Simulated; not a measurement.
# Zn6Lu2, r2SCAN with spin-orbit coupling: a self-consistent calculation at fixed positions

Program: an electronic-structure code (development build), plane waves with its own PAW datasets. The cell is a known structure type with other elements put in, at an estimated volume. It was generated, and needn't be a real material.

## Input

Lengths are in Å, energies in eV and positions fractional. Keys for the starting density, mixing and convergence are left out.

```yaml
crystal:
  lattice:
    - [3.194571, 4.705505, 0.0]
    - [3.194571, -4.705505, 0.0]
    - [0.0, 0.0, -4.269272]
  atoms:
    - { symbol: Zn, position: [0.3079, 0.1179, 0.75] }
    - { symbol: Zn, position: [0.6921, 0.8821, 0.25] }
    - { symbol: Zn, position: [0.1179, 0.3079, 0.25] }
    - { symbol: Zn, position: [0.8821, 0.6921, 0.75] }
    - { symbol: Lu, position: [0.3679, 0.6321, 0.75] }
    - { symbol: Lu, position: [0.6321, 0.3679, 0.25] }
    - { symbol: Zn, position: [0.8249, 0.1751, 0.75] }
    - { symbol: Zn, position: [0.1751, 0.8249, 0.25] }
kpoints:
  mp_grid: { grid: [4, 4, 4], shift: [0.5, 0.5, 0.0] }
magnetization:
  noncollinear: true
  spin_orbit: true
scf:
  occupations: { method: fermi_dirac }
hamiltonian:
  pseudopotentials: { kind: paw_fr }
  xc: r2scan
basis:
  ecutwfc: 500
```

## Result

- Free energy: -49380.7204 eV per cell, -6172.5901 eV per atom (its zero depends on the PAW datasets)
- Energy extrapolated to zero smearing: -49380.6970 eV per cell
- Valence electrons: 122
- k-points at the start of the run: 18
- Spin: spinor wavefunctions, with every site's spin moment under 0.01 μB

Electrons near each atom are the smooth valence density's integral over a sphere (radii in Å: Zn 1.40, Lu 1.40). The spheres may overlap, only waves up to 11 Å⁻¹ are summed, and the values aren't ionic charges.

| Atom | Electrons |
|---|---|
| Zn 1 | 11.47 |
| Zn 2 | 11.47 |
| Zn 3 | 11.47 |
| Zn 4 | 11.47 |
| Lu 5 | 23.02 |
| Lu 6 | 23.02 |
| Zn 7 | 11.44 |
| Zn 8 | 11.44 |

Long-wave Fourier components of the smooth valence density, as the integral over the cell of the density times exp(-iG·r), in electrons:

| h k l | d, Å | Re | Im |
|---|---|---|---|
| 0 1 0 | 5.286 | -11.7 | 0.00 |
| 1 0 0 | 5.286 | -11.7 | 0.00 |
| 1 -1 0 | 4.705 | -0.71 | 0.00 |
| 0 1 1 | 3.321 | -15.5 | 0.00 |
| 0 1 -1 | 3.321 | 15.5 | 0.00 |
| 1 0 1 | 3.321 | 15.5 | 0.00 |
| 1 0 -1 | 3.321 | -15.5 | 0.00 |
| 1 1 0 | 3.195 | 21.8 | 0.00 |
| 1 -1 1 | 3.162 | -16.8 | 0.00 |
| 1 -1 -1 | 3.162 | 16.8 | 0.00 |
| 1 -2 0 | 2.816 | 8.38 | 0.00 |
| 2 -1 0 | 2.816 | 8.38 | 0.00 |
| 0 2 0 | 2.643 | -22.4 | 0.00 |
| 2 0 0 | 2.643 | -22.4 | 0.00 |

This state isn't known to be the ground state.
